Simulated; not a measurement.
# ReO6, a composed functional: a self-consistent calculation at fixed positions

Program: an electronic-structure code (development build), plane waves with its own PAW datasets. The system is an isolated atom, molecule or cluster in a periodic box.

## Input

Lengths are in Å, energies in eV and positions fractional. Keys for the starting density, mixing and convergence are left out.

```yaml
crystal:
  lattice:
    - [14.768614, 0.0, 0.0]
    - [0.0, 14.834446, 0.0]
    - [0.0, 0.0, 15.186636]
  atoms:
    - { symbol: Re, position: [0.50012297, 0.497237791, 0.500710054], spin: 2 }
    - { symbol: O, position: [0.522864882, 0.481529173, 0.611265214] }
    - { symbol: O, position: [0.43552899, 0.397963873, 0.502158237] }
    - { symbol: O, position: [0.476500585, 0.517490055, 0.388734786] }
    - { symbol: O, position: [0.560538353, 0.602036127, 0.502697295] }
    - { symbol: O, position: [0.600262174, 0.442438846, 0.469628241] }
    - { symbol: O, position: [0.399737826, 0.556437288, 0.531128107] }
kpoints:
  mp_grid: { grid: [1, 1, 1], shift: [0, 0, 0] }
magnetization:
  spin_polarized: true
scf:
  occupations: { method: gaussian, width: 0.0176 }
hamiltonian:
  pseudopotentials: { kind: paw }
  xc:
    exchange: pbe
    correlation: pbe
    exx: [{ coeff: 0.21, omega: 0.997 }, { coeff: 0.119 }]
total_charge: 1
basis:
  ecutwfc: 420
```

## Result

- Free energy: -14243.3003 eV per cell, -2034.7572 eV per atom (its zero depends on the PAW datasets)
- Valence electrons: 50
- k-points at the start of the run: 1
- Spin: collinear
- Total spin moment of the cell: about 0.0 μB

Electrons near each atom are the smooth valence density's integral over a sphere (radii in Å: Re 1.40, O 0.95). The spheres may overlap, only waves up to 11 Å⁻¹ are summed, and the values aren't ionic charges. The spin moments are the program's own, from other spheres that don't overlap.

| Atom | Electrons | Spin moment, μB |
|---|---|---|
| Re 1 | 16.86 | 0.00 |
| O 2 | 5.53 | -0.86 |
| O 3 | 5.48 | -0.95 |
| O 4 | 5.48 | 0.91 |
| O 5 | 5.41 | 1.06 |
| O 6 | 5.49 | 0.91 |
| O 7 | 5.42 | -1.05 |

Long-wave Fourier components of the smooth valence density, as its integral over the cell times exp(-iG·r), in electrons:

| h k l | d, Å | Re | Im |
|---|---|---|---|
| 0 0 1 | 15.187 | -46.2 | 0.27 |
| 0 1 0 | 14.834 | -46.0 | -0.33 |
| 1 0 0 | 14.769 | -45.8 | -0.14 |
| 0 1 1 | 10.612 | 42.3 | 0.10 |
| 0 1 -1 | 10.612 | 42.2 | 0.55 |
| 1 0 1 | 10.588 | 42.4 | -0.12 |
| 1 0 -1 | 10.588 | 41.9 | 0.37 |
| 1 1 0 | 10.466 | 42.2 | 0.40 |
| 1 -1 0 | 10.466 | 42.3 | -0.17 |
| 1 1 1 | 8.618 | -38.9 | -0.21 |
| 1 1 -1 | 8.618 | -38.1 | -0.55 |
| 1 -1 1 | 8.618 | -38.8 | 0.41 |
| 1 -1 -1 | 8.618 | -38.9 | -0.08 |
| 0 0 2 | 7.593 | 36.5 | -0.50 |

This state isn't known to be the ground state.
